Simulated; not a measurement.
# Ba3SbSiAl2, a composed functional: a self-consistent calculation at fixed positions

Program: an electronic-structure code (development build), plane waves with its own PAW datasets. The cell is a crystal's, with a point defect. It was generated, and needn't be a real material.

## Input

Lengths are in Å, energies in eV and positions fractional. Keys for the starting density, mixing and convergence are left out.

```yaml
crystal:
  lattice:
    - [0.246569, 0.109267, 4.989509]
    - [4.407243, -0.01908, 0.20401]
    - [2.035928, 9.771383, -2.182324]
  atoms:
    - { symbol: Ba, position: [0.967663, 0.472347, 0.996241] }
    - { symbol: Sb, position: [0.366, 0.665569, 0.742973] }
    - { symbol: Si, position: [0.670406, 0.346867, 0.296741] }
    - { symbol: Al, position: [0.435331, 0.042297, 0.878059] }
    - { symbol: Al, position: [0.530238, 0.912808, 0.11152] }
    - { symbol: Ba, position: [0.165098, 0.811156, 0.386943] }
    - { symbol: Ba, position: [0.782704, 0.167503, 0.653138] }
kpoints:
  mp_grid: { grid: [3, 3, 1], shift: [0, 0, 0] }
magnetization:
  spin_polarized: false
scf:
  occupations: { method: fermi_dirac }
hamiltonian:
  pseudopotentials: { kind: paw }
  xc:
    exchange: hjs_pbesol
    correlation: pbesol
    exx: { coeff: 0.298, omega: 0.294 }
basis:
  ecutwfc: 420
```

## Result

The hybrid ran on the mesh above. Its free energy and density were then corrected to a 4×4×2 mesh, by adding the change that a PBEsol run showed between the two meshes.

- Free energy: -25813.8261 eV per cell, -3687.6894 eV per atom (its zero depends on the PAW datasets)
- Valence electrons: 55
- k-points at the start of the run: 5
- Spin: not polarised

Electrons near each atom are the smooth valence density's integral over a sphere (radii in Å: Ba 1.40, Sb 1.40, Si 1.40, Al 1.40). The spheres may overlap, only waves up to 11 Å⁻¹ are summed, and the values aren't ionic charges.

| Atom | Electrons |
|---|---|
| Ba 1 | 7.41 |
| Sb 2 | 13.41 |
| Si 3 | 3.02 |
| Al 4 | 2.43 |
| Al 5 | 2.02 |
| Ba 6 | 7.37 |
| Ba 7 | 7.44 |

Long-wave Fourier components of the smooth valence density, as its integral over the cell times exp(-iG·r), in electrons:

| h k l | d, Å | Re | Im |
|---|---|---|---|
| 0 0 1 | 9.828 | -0.65 | 12.5 |
| 0 0 2 | 4.914 | -8.83 | 1.10 |
| 1 0 0 | 4.869 | -1.70 | -4.96 |
| 1 0 -1 | 4.768 | -1.69 | 9.03 |
| 0 1 0 | 4.297 | -5.11 | 7.65 |
| 0 1 1 | 4.275 | -9.66 | -5.23 |
| 1 0 1 | 4.046 | 4.66 | -5.93 |
| 1 0 -2 | 3.878 | 4.81 | 3.29 |
| 0 1 -1 | 3.668 | -1.51 | 1.93 |
| 0 1 2 | 3.628 | -4.29 | -6.93 |
| 1 1 0 | 3.459 | 14.1 | -2.18 |
| 1 1 1 | 3.285 | -9.71 | 5.78 |
| 0 0 3 | 3.276 | 11.7 | -10.8 |
| 1 1 -1 | 3.242 | -11.6 | -11.1 |

This state isn't known to be the ground state.
